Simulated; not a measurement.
# Tm2Ga6, r2SCAN +U: a self-consistent calculation at fixed positions

Program: an electronic-structure code (development build), plane waves with its own PAW datasets. The cell matches entry 1522288 of the Crystallography Open Database, at 1.043 times its volume per atom.

## Input

Lengths are in Å, energies in eV and positions fractional. Keys for the starting density, mixing and convergence are left out.

```yaml
crystal:
  lattice:
    - [4.24755331, 4.24755331, 0.0]
    - [4.24755331, -4.24755331, 0.0]
    - [0.0, 0.0, 4.24755331]
  atoms:
    - { symbol: Tm, position: [0.0, 0.0, 0.0], spin: 1.4 }
    - { symbol: Tm, position: [0.5, 0.5, 0.0], spin: -1.4 }
    - { symbol: Ga, position: [0.25, 0.75, 0.5] }
    - { symbol: Ga, position: [0.75, 0.25, 0.5] }
    - { symbol: Ga, position: [0.25, 0.25, 0.5] }
    - { symbol: Ga, position: [0.75, 0.75, 0.5] }
    - { symbol: Ga, position: [0.0, 0.5, 0.0] }
    - { symbol: Ga, position: [0.5, 0.0, 0.0] }
  symmetry: { detect: false, time_reversal: true }
kpoints:
  mp_grid: { grid: [3, 3, 4], shift: [0.0, 0.0, 0.0] }
magnetization:
  spin_polarized: true
scf:
  occupations: { method: fermi_dirac }
hamiltonian:
  pseudopotentials: { kind: paw }
  xc: r2scan
  hubbard: { projectors: atomic, sites: [{ species: Tm, l: f, u_eff: 6.18 }] }
basis:
  ecutwfc: 500
```

## Result

- Free energy: -48590.3759 eV per cell, -6073.7970 eV per atom (its zero depends on the PAW datasets)
- Energy extrapolated to zero smearing: -48590.3106 eV per cell
- Valence electrons: 124
- k-points at the start of the run: 19
- Spin: collinear
- Total spin moment of the cell: about 0.0 μB

Electrons near each atom are the smooth valence density's integral over a sphere (radii in Å: Tm 1.40, Ga 1.40). The spheres may overlap, only waves up to 11 Å⁻¹ are summed, and the values aren't ionic charges. The spin moments are the program's own, from other spheres that don't overlap.

| Atom | Electrons | Spin moment, μB |
|---|---|---|
| Tm 1 | 20.70 | 2.04 |
| Tm 2 | 20.70 | -2.04 |
| Ga 3 | 11.90 | 0.00 |
| Ga 4 | 11.90 | 0.00 |
| Ga 5 | 11.90 | 0.00 |
| Ga 6 | 11.90 | 0.00 |
| Ga 7 | 11.90 | 0.00 |
| Ga 8 | 11.90 | 0.00 |

Long-wave Fourier components of the smooth valence density, as its integral over the cell times exp(-iG·r), in electrons:

| h k l | d, Å | Re | Im |
|---|---|---|---|
| 0 0 1 | 4.248 | 15.6 | 0.00 |
| 1 1 0 | 4.248 | 15.6 | 0.00 |
| 1 -1 0 | 4.248 | 15.6 | 0.00 |
| 0 2 0 | 3.003 | 12.8 | 0.00 |
| 1 1 1 | 3.003 | 12.8 | 0.00 |
| 1 1 -1 | 3.003 | 12.8 | 0.00 |
| 1 -1 1 | 3.003 | 12.8 | 0.00 |
| 1 -1 -1 | 3.003 | 12.8 | 0.00 |
| 2 0 0 | 3.003 | 12.8 | 0.00 |
| 0 2 1 | 2.452 | 75.2 | 0.00 |
| 0 2 -1 | 2.452 | 75.2 | 0.00 |
| 2 0 1 | 2.452 | 75.2 | 0.00 |
| 2 0 -1 | 2.452 | 75.2 | 0.00 |
| 0 0 2 | 2.124 | 67.4 | 0.00 |

This state isn't known to be the ground state. An open f shell has many self-consistent states, and a run often ends in a higher one.
